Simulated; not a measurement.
# WC, a composed functional: a self-consistent calculation at fixed positions

Program: an electronic-structure code (development build), plane waves with its own PAW datasets. The cell matches entry 9007456 of the Crystallography Open Database, at 1.037 times its volume per atom.

## Input

Lengths are in Å, energies in eV and positions fractional. Keys for the starting density, mixing and convergence are left out.

```yaml
crystal:
  lattice:
    - [2.94169259, 0.0, 0.0]
    - [-1.47084629, 2.54757764, 0.0]
    - [0.0, 0.0, 2.87094622]
  atoms:
    - { symbol: W, position: [0.0, 0.0, 0.0] }
    - { symbol: C, position: [0.66667, 0.33333, 0.5] }
kpoints:
  mp_grid: { grid: [7, 7, 6], shift: [0.0, 0.0, 0.0] }
magnetization:
  spin_polarized: false
scf:
  occupations: { method: cold, width: 0.1024 }
  lower_state_search: "off"
hamiltonian:
  pseudopotentials: { kind: paw }
  xc: { exchange: b88, correlation: vwn5 }
basis:
  ecutwfc: 420
```

## Result

- Free energy: -10765.3484 eV per cell, -5382.6742 eV per atom (its zero depends on the PAW datasets)
- Energy extrapolated to zero smearing: -10765.3483 eV per cell
- Valence electrons: 18
- k-points at the start of the run: 32
- Spin: not polarised

Electrons near each atom are the smooth valence density's integral over a sphere (radii in Å: W 1.40, C 1.06). The spheres may overlap, only waves up to 11 Å⁻¹ are summed, and the values aren't ionic charges.

| Atom | Electrons |
|---|---|
| W 1 | 12.84 |
| C 2 | 4.07 |

Long-wave Fourier components of the smooth valence density, as its integral over the cell times exp(-iG·r), in electrons:

| h k l | d, Å | Re | Im |
|---|---|---|---|
| 0 0 1 | 2.871 | 4.67 | 0.00 |
| 0 1 0 | 2.548 | 4.94 | -1.69 |
| 1 -1 0 | 2.548 | 4.94 | -1.69 |
| 1 0 0 | 2.548 | 4.94 | 1.69 |
| 0 1 1 | 1.905 | 4.06 | 0.99 |
| 0 1 -1 | 1.905 | 4.06 | 0.99 |
| 1 0 1 | 1.905 | 4.06 | -0.99 |
| 1 0 -1 | 1.905 | 4.06 | -0.99 |
| 1 -1 1 | 1.905 | 4.06 | 0.99 |
| 1 -1 -1 | 1.905 | 4.06 | 0.99 |
| 1 1 0 | 1.471 | 2.17 | 0.00 |
| 1 -2 0 | 1.471 | 2.17 | 0.00 |
| 2 -1 0 | 1.471 | 2.17 | 0.00 |
| 0 0 2 | 1.435 | 1.98 | 0.00 |

This state isn't known to be the ground state.
